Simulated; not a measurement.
# O2NaTl, a composed functional with spin-orbit coupling: a self-consistent calculation at fixed positions

Program: an electronic-structure code (development build), plane waves with its own PAW datasets. The cell is strained, with displaced atoms. It was generated, and needn't be a real material.

## Input

Lengths are in Å, energies in eV and positions fractional. Keys for the starting density, mixing and convergence are left out.

```yaml
crystal:
  lattice:
    - [1.534485, 2.816498, -0.042456]
    - [-1.681161, 2.901182, -0.043473]
    - [0.050562, -1.987345, 5.187576]
  atoms:
    - { symbol: O, position: [0.265774, 0.270177, 0.75081] }
    - { symbol: O, position: [0.737559, 0.651191, 0.237627] }
    - { symbol: Na, position: [0.55078, 0.454458, 0.506926] }
    - { symbol: Tl, position: [0.996467, 0.99342, 0.034541] }
kpoints:
  mp_grid: { grid: [4, 4, 2], shift: [0, 0, 0] }
magnetization:
  noncollinear: true
  spin_orbit: true
scf:
  occupations: { method: fermi_dirac }
hamiltonian:
  pseudopotentials: { kind: paw_fr }
  xc: { exchange: pbesol, correlation: pbesol, exx: { coeff: 0.054 } }
basis:
  ecutwfc: 420
```

## Result

The hybrid ran on the mesh above. Its free energy and density were then corrected to a 7×6×4 mesh, by adding the change that a PBEsol run showed between the two meshes.

- Free energy: -13931.2979 eV per cell, -3482.8245 eV per atom (its zero depends on the PAW datasets)
- Valence electrons: 34
- k-points at the start of the run: 20
- Spin: spinor wavefunctions, with every site's spin moment under 0.01 μB

Electrons near each atom are the smooth valence density's integral over a sphere (radii in Å: O 0.95, Na 1.40, Tl 1.40). The spheres may overlap, only waves up to 11 Å⁻¹ are summed, and the values aren't ionic charges.

| Atom | Electrons |
|---|---|
| O 1 | 5.58 |
| O 2 | 5.73 |
| Na 3 | 8.74 |
| Tl 4 | 11.61 |

Long-wave Fourier components of the smooth valence density, as the integral over the cell of the density times exp(-iG·r), in electrons:

| h k l | d, Å | Re | Im |
|---|---|---|---|
| 0 0 1 | 5.157 | 2.42 | -1.72 |
| 1 1 -1 | 2.823 | 3.15 | 2.42 |
| 0 1 0 | 2.809 | -2.88 | -2.32 |
| 0 1 -1 | 2.699 | 4.21 | 1.97 |
| 1 0 0 | 2.691 | -0.67 | 2.15 |
| 1 1 0 | 2.652 | 5.14 | -1.55 |
| 1 0 -1 | 2.595 | 3.63 | 0.05 |
| 0 0 2 | 2.579 | 3.51 | -3.56 |
| 1 1 -2 | 2.332 | 16.9 | 3.86 |
| 0 1 1 | 2.285 | 16.8 | 2.36 |
| 1 0 1 | 2.220 | 16.8 | -2.77 |
| 0 1 -2 | 2.118 | 0.50 | 0.27 |
| 1 0 -2 | 2.067 | -1.55 | 3.06 |
| 1 1 1 | 2.067 | -4.26 | -1.01 |

This state isn't known to be the ground state.
